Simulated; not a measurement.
# Fe2SnTi, r2SCAN: a self-consistent calculation at fixed positions

Program: an electronic-structure code (development build), plane waves with its own PAW datasets. The cell is strained, with displaced atoms. It was generated, and needn't be a real material.

## Input

Lengths are in Å, energies in eV and positions fractional. Keys for the starting density, mixing and convergence are left out.

```yaml
crystal:
  lattice:
    - [-0.008555, 2.988466, 2.995266]
    - [2.993337, -0.002192, 2.988903]
    - [2.99601, 2.984777, -0.004866]
  atoms:
    - { symbol: Fe, position: [0.277544, 0.217633, 0.268677] }
    - { symbol: Fe, position: [0.731115, 0.765845, 0.768611] }
    - { symbol: Sn, position: [0.98688, 0.950075, 0.131657] }
    - { symbol: Ti, position: [0.567997, 0.451962, 0.499714] }
kpoints:
  mp_grid: { grid: [5, 5, 5], shift: [0.0, 0.0, 0.5] }
magnetization:
  spin_polarized: false
scf:
  occupations: { method: fermi_dirac }
  lower_state_search: "off"
hamiltonian:
  pseudopotentials: { kind: paw }
  xc: r2scan
basis:
  ecutwfc: 500
```

## Result

- Free energy: -17513.3867 eV per cell, -4378.3467 eV per atom (its zero depends on the PAW datasets)
- Energy extrapolated to zero smearing: -17513.3776 eV per cell
- Valence electrons: 58
- k-points at the start of the run: 63
- Spin: not polarised

Electrons near each atom are the smooth valence density's integral over a sphere (radii in Å: Fe 1.40, Sn 1.40, Ti 1.40). The spheres may overlap, only waves up to 11 Å⁻¹ are summed, and the values aren't ionic charges.

| Atom | Electrons |
|---|---|
| Fe 1 | 16.14 |
| Fe 2 | 16.26 |
| Sn 3 | 12.93 |
| Ti 4 | 11.30 |

Long-wave Fourier components of the smooth valence density, as the integral over the cell of the density times exp(-iG·r), in electrons:

| h k l | d, Å | Re | Im |
|---|---|---|---|
| 1 0 0 | 3.464 | -1.90 | 4.26 |
| 0 0 1 | 3.458 | -1.95 | -6.76 |
| 0 1 0 | 3.454 | 4.74 | 0.59 |
| 1 1 1 | 3.451 | 0.12 | -2.82 |
| 0 1 1 | 2.999 | -8.67 | -0.34 |
| 1 1 0 | 2.994 | -8.26 | 1.68 |
| 1 0 1 | 2.988 | -9.89 | -5.32 |
| 1 0 -1 | 2.123 | 25.6 | 3.84 |
| 1 -1 0 | 2.119 | 26.1 | -6.02 |
| 2 1 1 | 2.116 | 27.0 | -6.69 |
| 1 2 1 | 2.115 | 28.0 | -0.46 |
| 1 1 2 | 2.115 | 24.1 | -9.58 |
| 0 1 -1 | 2.115 | 24.4 | 9.51 |
| 1 -1 -1 | 1.810 | 5.04 | 5.48 |

This state isn't known to be the ground state. Spin polarisation was switched off, and a magnetic state may lie much lower.
